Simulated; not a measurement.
# F18Na3Mn3Cs6, PBE: a self-consistent calculation at fixed positions

Program: an electronic-structure code (development build), plane waves with its own PAW datasets. The cell is a slab in vacuum. It was generated, and needn't be a real material.

## Input

Lengths are in Å, energies in eV and positions fractional. Keys for the starting density, mixing and convergence are left out.

```yaml
crystal:
  lattice:
    - [6.254317, 0.0, 0.0]
    - [-0.382408, -6.012485, 0.0]
    - [0.0, 0.0, 28.80124929]
  atoms:
    - { symbol: F, position: [0.652293, 0.611951, 0.38495778] }
    - { symbol: F, position: [0.182859, 0.109899, 0.54532365] }
    - { symbol: F, position: [0.726258, 0.610627, 0.70121969] }
    - { symbol: F, position: [0.90211, 0.893895, 0.29512609] }
    - { symbol: F, position: [0.435499, 0.382596, 0.45350424] }
    - { symbol: F, position: [0.00413, 0.905479, 0.61245904] }
    - { symbol: F, position: [0.208018, 0.175464, 0.38569661] }
    - { symbol: F, position: [0.754177, 0.677793, 0.54378879] }
    - { symbol: F, position: [0.295037, 0.202218, 0.70474855] }
    - { symbol: F, position: [0.411945, 0.391796, 0.31939408] }
    - { symbol: F, position: [0.943025, 0.882272, 0.47636507] }
    - { symbol: F, position: [0.487547, 0.396112, 0.63402241] }
    - { symbol: F, position: [0.21517, 0.603728, 0.38797737] }
    - { symbol: F, position: [0.769206, 0.10696, 0.54451509] }
    - { symbol: F, position: [0.313923, 0.617329, 0.70482847] }
    - { symbol: F, position: [0.65937, 0.193096, 0.38479559] }
    - { symbol: F, position: [0.193724, 0.686622, 0.54542159] }
    - { symbol: F, position: [0.737005, 0.196341, 0.70487391] }
    - { symbol: Na, position: [0.910868, 0.881392, 0.3900599] }
    - { symbol: Na, position: [0.490198, 0.379378, 0.54653102] }
    - { symbol: Na, position: [0.034784, 0.900951, 0.70298491] }
    - { symbol: Mn, position: [0.429558, 0.375793, 0.38667676] }
    - { symbol: Mn, position: [0.969727, 0.901158, 0.54375275] }
    - { symbol: Mn, position: [0.505769, 0.421234, 0.70260648] }
    - { symbol: Cs, position: [0.903354, 0.385515, 0.31179496] }
    - { symbol: Cs, position: [0.440853, 0.895977, 0.46526921] }
    - { symbol: Cs, position: [0.003768, 0.402646, 0.62184767] }
    - { symbol: Cs, position: [0.408228, 0.885845, 0.30599631] }
    - { symbol: Cs, position: [0.956266, 0.404506, 0.4672491] }
    - { symbol: Cs, position: [0.487048, 0.902153, 0.62431646] }
kpoints:
  mp_grid: { grid: [3, 3, 1], shift: [0.5, 0.0, 0.0] }
magnetization:
  spin_polarized: false
scf:
  occupations: { method: fermi_dirac }
  lower_state_search: "off"
hamiltonian:
  pseudopotentials: { kind: paw }
  xc: pbe
efield:
  axis: 3
  dipole_correction: true
  amplitude: -0.203
basis:
  ecutwfc: 420
```

## Result

- Free energy: -64753.8808 eV per cell, -2158.4627 eV per atom (its zero depends on the PAW datasets)
- Energy extrapolated to zero smearing: -64753.3236 eV per cell
- Valence electrons: 252
- k-points at the start of the run: 5
- Spin: not polarised

Electrons near each atom are the smooth valence density's integral over a sphere (radii in Å: F 0.96, Na 1.40, Mn 1.40, Cs 1.40). The spheres may overlap, only waves up to 11 Å⁻¹ are summed, and the values aren't ionic charges.

| Atom | Electrons |
|---|---|
| F 1 | 6.71 |
| F 2 | 6.76 |
| F 3 | 6.75 |
| F 4 | 6.64 |
| F 5 | 6.70 |
| F 6 | 6.69 |
| F 7 | 6.74 |
| F 8 | 6.73 |
| F 9 | 6.73 |
| F 10 | 6.69 |
| F 11 | 6.70 |
| F 12 | 6.68 |
| F 13 | 6.69 |
| F 14 | 6.74 |
| F 15 | 6.76 |
| F 16 | 6.72 |
| F 17 | 6.70 |
| F 18 | 6.66 |
| Na 19 | 8.23 |
| Na 20 | 8.19 |
| Na 21 | 8.14 |
| Mn 22 | 15.66 |
| Mn 23 | 15.88 |
| Mn 24 | 15.98 |
| Cs 25 | 6.70 |
| Cs 26 | 6.71 |
| Cs 27 | 6.71 |
| Cs 28 | 6.69 |
| Cs 29 | 6.72 |
| Cs 30 | 6.71 |

Long-wave Fourier components of the smooth valence density, as its integral over the cell times exp(-iG·r), in electrons:

| h k l | d, Å | Re | Im |
|---|---|---|---|
| 0 0 1 | 28.801 | -169 | 16.0 |
| 0 0 2 | 14.401 | 13.9 | -2.33 |
| 0 0 3 | 9.600 | 55.0 | -20.0 |
| 0 0 4 | 7.200 | -13.3 | 7.55 |
| 1 0 0 | 6.242 | -9.66 | -2.50 |
| 1 0 1 | 6.100 | -2.11 | 0.08 |
| 1 0 -1 | 6.100 | 0.22 | 3.22 |
| 0 1 0 | 6.013 | -9.59 | -7.34 |
| 0 1 1 | 5.886 | -0.29 | -0.72 |
| 0 1 -1 | 5.886 | 1.53 | 3.92 |
| 0 0 5 | 5.760 | -29.2 | 38.5 |
| 1 0 2 | 5.727 | 24.8 | -10.3 |
| 1 0 -2 | 5.727 | 15.8 | 12.5 |
| 0 1 2 | 5.548 | 25.7 | -0.14 |

This state isn't known to be the ground state.
